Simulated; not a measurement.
# Cd6Nb2, a composed functional: a self-consistent calculation at fixed positions

Program: an electronic-structure code (development build), plane waves with its own PAW datasets. The cell is strained, with displaced atoms. It was generated, and needn't be a real material.

## Input

Lengths are in Å, energies in eV and positions fractional. Keys for the starting density, mixing and convergence are left out.

```yaml
crystal:
  lattice:
    - [4.207234, -0.049277, -4.129065]
    - [-0.061766, 4.222135, -0.012489]
    - [4.199077, -0.074256, 4.120907]
  atoms:
    - { symbol: Cd, position: [0.271032, 0.493914, 0.766339] }
    - { symbol: Cd, position: [0.682137, 0.558873, 0.26613] }
    - { symbol: Cd, position: [0.979328, 0.96169, 0.403104] }
    - { symbol: Cd, position: [0.520856, 0.022076, 0.029364] }
    - { symbol: Cd, position: [0.240371, 0.489978, 0.183555] }
    - { symbol: Cd, position: [0.79387, 0.522103, 0.70462] }
    - { symbol: Nb, position: [0.080856, 0.918789, 0.977339] }
    - { symbol: Nb, position: [0.495407, 0.040444, 0.564304] }
kpoints:
  mp_grid: { grid: [2, 3, 2], shift: [0, 0, 0] }
magnetization:
  spin_polarized: false
scf:
  occupations: { method: cold, width: 0.2362 }
hamiltonian:
  pseudopotentials: { kind: paw }
  xc:
    exchange: hjs_pbesol
    correlation: pbesol
    exx: { coeff: 0.291, omega: 0.168 }
basis:
  ecutwfc: 420
```

## Result

The hybrid ran on the mesh above. Its free energy and density were then corrected to a 3×4×3 mesh, by adding the change that a PBEsol run showed between the two meshes.

- Free energy: -58289.4416 eV per cell, -7286.1802 eV per atom (its zero depends on the PAW datasets)
- Valence electrons: 146
- k-points at the start of the run: 8
- Spin: not polarised

Electrons near each atom are the smooth valence density's integral over a sphere (radii in Å: Cd 1.40, Nb 1.40). The spheres may overlap, only waves up to 11 Å⁻¹ are summed, and the values aren't ionic charges.

| Atom | Electrons |
|---|---|
| Cd 1 | 19.37 |
| Cd 2 | 19.09 |
| Cd 3 | 19.07 |
| Cd 4 | 19.13 |
| Cd 5 | 19.31 |
| Cd 6 | 19.00 |
| Nb 7 | 11.59 |
| Nb 8 | 11.24 |

Long-wave Fourier components of the smooth valence density, as its integral over the cell times exp(-iG·r), in electrons:

| h k l | d, Å | Re | Im |
|---|---|---|---|
| 1 0 0 | 5.893 | -5.11 | -3.08 |
| 0 0 1 | 5.881 | 5.92 | -6.80 |
| 0 1 0 | 4.221 | -14.8 | 10.2 |
| 1 0 1 | 4.202 | -9.66 | -18.7 |
| 1 0 -1 | 4.125 | -16.1 | -16.8 |
| 0 1 -1 | 3.470 | -4.47 | 7.71 |
| 1 -1 0 | 3.458 | 7.50 | -6.31 |
| 1 1 0 | 3.405 | -5.67 | 12.0 |
| 0 1 1 | 3.389 | 5.32 | -9.19 |
| 1 -1 1 | 3.022 | -11.9 | -7.75 |
| 1 1 -1 | 2.959 | -9.72 | 19.2 |
| 2 0 0 | 2.947 | -10.5 | -6.50 |
| 1 -1 -1 | 2.941 | -18.3 | 24.7 |
| 0 0 2 | 2.941 | -18.4 | -6.89 |

This state isn't known to be the ground state.
